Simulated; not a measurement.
# Rh4Sb4, r2SCAN: a self-consistent calculation at fixed positions

Program: an electronic-structure code (development build), plane waves with its own PAW datasets. The cell matches entry 9009911 of the Crystallography Open Database, at 1.046 times its volume per atom.

## Input

Lengths are in Å, energies in eV and positions fractional. Keys for the starting density, mixing and convergence are left out.

```yaml
crystal:
  lattice:
    - [6.0618147, 0.0, 0.0]
    - [0.0, 3.92031457, 0.0]
    - [0.0, 0.0, 6.41952653]
  atoms:
    - { symbol: Rh, position: [0.0053, 0.25, 0.1942] }
    - { symbol: Rh, position: [0.4947, 0.75, 0.6942] }
    - { symbol: Rh, position: [0.5053, 0.25, 0.3058] }
    - { symbol: Rh, position: [0.9947, 0.75, 0.8058] }
    - { symbol: Sb, position: [0.1949, 0.25, 0.5915] }
    - { symbol: Sb, position: [0.3051, 0.75, 0.0915] }
    - { symbol: Sb, position: [0.6949, 0.25, 0.9085] }
    - { symbol: Sb, position: [0.8051, 0.75, 0.4085] }
kpoints:
  mp_grid: { grid: [3, 5, 3], shift: [0.5, 0.5, 0.5] }
magnetization:
  spin_polarized: false
scf:
  occupations: { method: methfessel_paxton, width: 0.1557 }
  lower_state_search: "off"
hamiltonian:
  pseudopotentials: { kind: paw }
  xc: r2scan
basis:
  ecutwfc: 500
```

## Result

- Free energy: -51661.7109 eV per cell, -6457.7139 eV per atom (its zero depends on the PAW datasets)
- Energy extrapolated to zero smearing: -51661.7080 eV per cell
- Valence electrons: 128
- k-points at the start of the run: 12
- Spin: not polarised

Electrons near each atom are the smooth valence density's integral over a sphere (radii in Å: Rh 1.40, Sb 1.40). The spheres may overlap, only waves up to 11 Å⁻¹ are summed, and the values aren't ionic charges.

| Atom | Electrons |
|---|---|
| Rh 1 | 16.37 |
| Rh 2 | 16.37 |
| Rh 3 | 16.37 |
| Rh 4 | 16.37 |
| Sb 5 | 13.21 |
| Sb 6 | 13.21 |
| Sb 7 | 13.21 |
| Sb 8 | 13.21 |

Long-wave Fourier components of the smooth valence density, as its integral over the cell times exp(-iG·r), in electrons:

| h k l | d, Å | Re | Im |
|---|---|---|---|
| 1 0 1 | 4.407 | 5.75 | 0.00 |
| 1 0 -1 | 4.407 | 5.75 | 0.00 |
| 0 1 1 | 3.346 | -23.0 | 0.00 |
| 0 1 -1 | 3.346 | 23.0 | 0.00 |
| 0 0 2 | 3.210 | -19.5 | 0.00 |
| 2 0 0 | 3.031 | 15.9 | 0.00 |
| 1 1 1 | 2.929 | 26.9 | 0.00 |
| 1 1 -1 | 2.929 | 26.9 | 0.00 |
| 1 -1 1 | 2.929 | -26.9 | 0.00 |
| 1 -1 -1 | 2.929 | -26.9 | 0.00 |
| 1 0 2 | 2.837 | -29.8 | 0.00 |
| 1 0 -2 | 2.837 | 29.8 | 0.00 |
| 2 0 1 | 2.741 | 8.97 | 0.00 |
| 2 0 -1 | 2.741 | -8.97 | 0.00 |

This state isn't known to be the ground state.
